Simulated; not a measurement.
# CsTiAg2, HSE06: a self-consistent calculation at fixed positions

Program: an electronic-structure code (development build), plane waves with its own PAW datasets. The cell is a known structure type with other elements put in, then strained and with its atoms displaced. It was generated, and needn't be a real material.

## Input

Lengths are in Å, energies in eV and positions fractional. Keys for the starting density, mixing and convergence are left out.

```yaml
crystal:
  lattice:
    - [-0.004244, 3.693189, 3.692943]
    - [3.706397, -0.007457, 3.696157]
    - [3.721442, 3.711447, -0.022502]
  atoms:
    - { symbol: Cs, position: [0.975035, 0.997723, 0.008598], spin: 0.0 }
    - { symbol: Ti, position: [0.517881, 0.492057, 0.486967], spin: 1.0 }
    - { symbol: Ag, position: [0.266334, 0.242977, 0.231641], spin: 0.0 }
    - { symbol: Ag, position: [0.769795, 0.748478, 0.760109], spin: 0.0 }
kpoints:
  mp_grid: { grid: [4, 4, 4], shift: [0, 0, 0] }
magnetization:
  spin_polarized: true
scf:
  occupations: { method: fermi_dirac }
hamiltonian:
  pseudopotentials: { kind: paw }
  xc: hse06
basis:
  ecutwfc: 420
```

## Result

- Free energy: -23358.9024 eV per cell, -5839.7256 eV per atom (its zero depends on the PAW datasets)
- Energy extrapolated to zero smearing: -23358.8803 eV per cell
- Valence electrons: 59
- k-points at the start of the run: 36
- Spin: collinear
- Total spin moment of the cell: about 2.6 μB

Electrons near each atom are the smooth valence density's integral over a sphere (radii in Å: Cs 1.40, Ti 1.40, Ag 1.40). The spheres may overlap, only waves up to 11 Å⁻¹ are summed, and the values aren't ionic charges. The spin moments are the program's own, from other spheres that don't overlap.

| Atom | Electrons | Spin moment, μB |
|---|---|---|
| Cs 1 | 6.79 | 0.06 |
| Ti 2 | 10.47 | 1.91 |
| Ag 3 | 18.06 | 0.04 |
| Ag 4 | 18.06 | 0.04 |

Long-wave Fourier components of the smooth valence density, as its integral over the cell times exp(-iG·r), in electrons:

| h k l | d, Å | Re | Im |
|---|---|---|---|
| 0 0 1 | 4.305 | -1.18 | -0.94 |
| 0 1 0 | 4.281 | -3.42 | -0.36 |
| 1 0 0 | 4.276 | -3.63 | 1.73 |
| 1 1 1 | 4.270 | -7.60 | 0.61 |
| 0 1 1 | 3.716 | -16.2 | -0.56 |
| 1 0 1 | 3.706 | -16.0 | 2.68 |
| 1 1 0 | 3.706 | -16.2 | 2.67 |
| 1 0 -1 | 2.631 | 31.0 | -3.95 |
| 0 1 -1 | 2.630 | 31.4 | -0.04 |
| 1 1 2 | 2.628 | 30.9 | 0.02 |
| 1 -1 0 | 2.620 | 31.0 | -3.91 |
| 1 2 1 | 2.617 | 31.0 | -0.03 |
| 2 1 1 | 2.611 | 30.6 | -3.91 |
| 0 1 2 | 2.246 | -8.07 | -1.62 |

This state isn't known to be the ground state.
